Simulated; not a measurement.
# Be2Li2Nd2, PBE: a self-consistent calculation at fixed positions

Program: an electronic-structure code (development build), plane waves with its own PAW datasets. The cell is a known structure type with other elements put in, at an estimated volume. It was generated, and needn't be a real material.

## Input

Lengths are in Å, energies in eV and positions fractional. Keys for the starting density, mixing and convergence are left out.

```yaml
crystal:
  lattice:
    - [4.24749596, 0.0, 0.0]
    - [-2.12374798, 3.6784395, 0.0]
    - [0.0, 0.0, 6.89067818]
  atoms:
    - { symbol: Be, position: [0.3333, 0.6667, 0.0] }
    - { symbol: Be, position: [0.6666, 0.3333, 0.5] }
    - { symbol: Li, position: [0.0, 0.0, 0.159] }
    - { symbol: Li, position: [0.0, 0.0, 0.659] }
    - { symbol: Nd, position: [0.3333, 0.6667, 0.391], spin: 3.0 }
    - { symbol: Nd, position: [0.6666, 0.3333, 0.891], spin: 3.0 }
kpoints:
  mp_grid: { grid: [5, 5, 3], shift: [0.0, 0.0, 0.5] }
magnetization:
  spin_polarized: true
scf:
  occupations: { method: cold, width: 0.022 }
hamiltonian:
  pseudopotentials: { kind: paw }
  xc: pbe
basis:
  ecutwfc: 420
```

## Result

- Free energy: -15252.7566 eV per cell, -2542.1261 eV per atom (its zero depends on the PAW datasets)
- Energy extrapolated to zero smearing: -15252.7569 eV per cell
- Valence electrons: 38
- k-points at the start of the run: 38 (the crystal's symmetry wasn't imposed)
- Spin: collinear
- Total spin moment of the cell: about 8.4 μB

Electrons near each atom are the smooth valence density's integral over a sphere (radii in Å: Be 1.31, Li 1.40, Nd 1.40). The spheres may overlap, only waves up to 11 Å⁻¹ are summed, and the values aren't ionic charges. The spin moments are the program's own, from other spheres that don't overlap.

| Atom | Electrons | Spin moment, μB |
|---|---|---|
| Be 1 | 1.96 | 0.20 |
| Be 2 | 1.96 | 0.20 |
| Li 3 | 2.86 | 0.10 |
| Li 4 | 2.86 | 0.10 |
| Nd 5 | 11.72 | 3.20 |
| Nd 6 | 11.72 | 3.20 |

Long-wave Fourier components of the smooth valence density, as its integral over the cell times exp(-iG·r), in electrons:

| h k l | d, Å | Re | Im |
|---|---|---|---|
| 0 1 0 | 3.678 | -4.97 | 0.00 |
| 1 0 0 | 3.678 | -4.98 | 0.00 |
| 1 -1 0 | 3.678 | -4.98 | 0.00 |
| 0 0 2 | 3.445 | 3.22 | 11.3 |
| 0 1 1 | 3.245 | 7.87 | -8.35 |
| 0 1 -1 | 3.245 | -7.87 | -8.35 |
| 1 0 1 | 3.245 | -7.87 | 8.35 |
| 1 0 -1 | 3.245 | 7.86 | 8.35 |
| 1 -1 1 | 3.245 | 7.87 | -8.35 |
| 1 -1 -1 | 3.245 | -7.86 | -8.35 |
| 0 1 2 | 2.515 | -2.59 | -8.01 |
| 0 1 -2 | 2.515 | -2.59 | 8.01 |
| 1 0 2 | 2.515 | -2.59 | -8.01 |
| 1 0 -2 | 2.515 | -2.59 | 8.01 |

This state isn't known to be the ground state. An open f shell has many self-consistent states, and a run often ends in a higher one.
